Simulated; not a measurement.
# DyGe, a composed functional: a self-consistent calculation at fixed positions

Program: an electronic-structure code (development build), plane waves with its own PAW datasets. The cell is a known structure type with other elements put in, at an estimated volume. It was generated, and needn't be a real material.

## Input

Lengths are in Å, energies in eV and positions fractional. Keys for the starting density, mixing and convergence are left out.

```yaml
crystal:
  lattice:
    - [0.0, 2.867349, 2.867349]
    - [2.867349, 0.0, 2.867349]
    - [2.867349, 2.867349, 0.0]
  atoms:
    - { symbol: Dy, position: [0.0, 0.0, 0.0] }
    - { symbol: Ge, position: [0.5, 0.5, 0.5] }
kpoints:
  mp_grid: { grid: [3, 3, 3], shift: [0, 0, 0] }
magnetization:
  spin_polarized: false
scf:
  occupations: { method: fermi_dirac, width: 0.0272 }
hamiltonian:
  pseudopotentials: { kind: paw }
  xc:
    exchange: pbe
    correlation: pbe
    exx: { coeff: 0.2, omega: 0.269 }
basis:
  ecutwfc: 420
```

## Result

The hybrid ran on the mesh above. Its free energy and density were then corrected to a 5×5×5 mesh, by adding the change that a PBE run showed between the two meshes.

- Free energy: -14896.5757 eV per cell, -7448.2878 eV per atom (its zero depends on the PAW datasets)
- Valence electrons: 34
- Spin: not polarised

Electrons near each atom are the smooth valence density's integral over a sphere (radii in Å: Dy 1.40, Ge 1.40). The spheres may overlap, only waves up to 11 Å⁻¹ are summed, and the values aren't ionic charges.

| Atom | Electrons |
|---|---|
| Dy 1 | 17.86 |
| Ge 2 | 13.04 |

Long-wave Fourier components of the smooth valence density, as the integral over the cell of the density times exp(-iG·r), in electrons:

| h k l | d, Å | Re | Im |
|---|---|---|---|
| 0 0 1 | 3.311 | 3.20 | 0.00 |
| 0 1 0 | 3.311 | 3.27 | 0.00 |
| 1 0 0 | 3.311 | 3.23 | 0.00 |
| 1 1 1 | 3.311 | 3.20 | 0.00 |
| 0 1 1 | 2.867 | 21.6 | 0.00 |
| 1 0 1 | 2.867 | 21.6 | 0.00 |
| 1 1 0 | 2.867 | 21.6 | 0.00 |
| 0 1 -1 | 2.027 | 16.1 | 0.00 |
| 1 0 -1 | 2.027 | 16.2 | 0.00 |
| 1 1 2 | 2.027 | 16.1 | 0.00 |
| 1 2 1 | 2.027 | 16.1 | 0.00 |
| 1 -1 0 | 2.027 | 16.1 | 0.00 |
| 2 1 1 | 2.027 | 16.2 | 0.00 |
| 0 1 2 | 1.729 | 0.67 | 0.00 |

A later search on this cell and these settings reached a state 239 meV per atom lower, so the state above isn't the ground state. Spin polarisation was switched off, and a magnetic state may lie much lower.
